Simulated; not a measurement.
# As2Mn2N7, PBE +U: a self-consistent calculation at fixed positions

Program: an electronic-structure code (development build), plane waves with its own PAW datasets. The cell is disordered. It was generated, and needn't be a real material.

## Input

Lengths are in Å, energies in eV and positions fractional. Keys for the starting density, mixing and convergence are left out.

```yaml
crystal:
  lattice:
    - [6.3106, -0.438287, -0.065741]
    - [-0.195777, 5.115629, -0.841454]
    - [-1.029013, -0.353638, 5.093786]
  atoms:
    - { symbol: As, position: [0.072299, 0.136974, 0.924477] }
    - { symbol: As, position: [0.760641, 0.34866, 0.5221] }
    - { symbol: Mn, position: [0.626562, 0.98048, 0.918634], spin: 4.5 }
    - { symbol: Mn, position: [0.202178, 0.635848, 0.86666], spin: -4.5 }
    - { symbol: "N", position: [0.982713, 0.893199, 0.244866] }
    - { symbol: "N", position: [0.016709, 0.504797, 0.273962] }
    - { symbol: "N", position: [0.704776, 0.494322, 0.98026] }
    - { symbol: "N", position: [0.459376, 0.973196, 0.34148] }
    - { symbol: "N", position: [0.445345, 0.367011, 0.140404] }
    - { symbol: "N", position: [0.403265, 0.627694, 0.484121] }
    - { symbol: "N", position: [0.737318, 0.792849, 0.436205] }
kpoints:
  mp_grid: { grid: [3, 4, 4], shift: [0.0, 0.5, 0.5] }
magnetization:
  spin_polarized: true
scf:
  occupations: { method: fermi_dirac }
  lower_state_search: "off"
hamiltonian:
  pseudopotentials: { kind: paw }
  xc: pbe
  hubbard:
    projectors: all-electron-ortho-atomic
    sites: [{ species: Mn, l: d, u_eff: 4.64 }]
basis:
  ecutwfc: 420
```

## Result

- Free energy: -20169.6108 eV per cell, -1833.6010 eV per atom (its zero depends on the PAW datasets)
- Energy extrapolated to zero smearing: -20169.5166 eV per cell
- Valence electrons: 95
- k-points at the start of the run: 24
- Spin: collinear
- Total spin moment of the cell: about -0.8 μB

Electrons near each atom are the smooth valence density's integral over a sphere (radii in Å: As 1.40, Mn 1.40, N 1.02). The spheres may overlap, only waves up to 11 Å⁻¹ are summed, and the values aren't ionic charges. The spin moments are the program's own, from other spheres that don't overlap.

| Atom | Electrons | Spin moment, μB |
|---|---|---|
| As 1 | 13.73 | 0.03 |
| As 2 | 13.53 | 0.00 |
| Mn 3 | 13.57 | 4.53 |
| Mn 4 | 13.62 | -4.51 |
| N 5 | 4.26 | -0.43 |
| N 6 | 4.26 | 0.03 |
| N 7 | 4.29 | -0.18 |
| N 8 | 4.26 | -0.02 |
| N 9 | 4.31 | 0.02 |
| N 10 | 4.26 | 0.02 |
| N 11 | 4.26 | -0.07 |

Long-wave Fourier components of the smooth valence density, as its integral over the cell times exp(-iG·r), in electrons:

| h k l | d, Å | Re | Im |
|---|---|---|---|
| 1 0 0 | 6.120 | 2.48 | 7.76 |
| 0 1 0 | 5.002 | -0.49 | -1.33 |
| 0 0 1 | 4.944 | 14.2 | 6.09 |
| 1 0 -1 | 4.374 | 1.49 | -16.6 |
| 1 -1 0 | 4.206 | -13.0 | 10.2 |
| 0 1 -1 | 4.048 | 12.5 | -1.33 |
| 1 1 0 | 3.608 | 6.61 | 0.30 |
| 1 1 -1 | 3.481 | -5.70 | 2.92 |
| 1 0 1 | 3.472 | 8.54 | -11.0 |
| 1 -1 1 | 3.281 | -3.58 | 3.22 |
| 0 1 1 | 3.151 | 12.2 | 1.69 |
| 1 -1 -1 | 3.132 | 16.8 | 17.7 |
| 2 0 0 | 3.060 | -5.55 | -18.3 |
| 2 0 -1 | 2.923 | -7.71 | -9.92 |

This state isn't known to be the ground state.
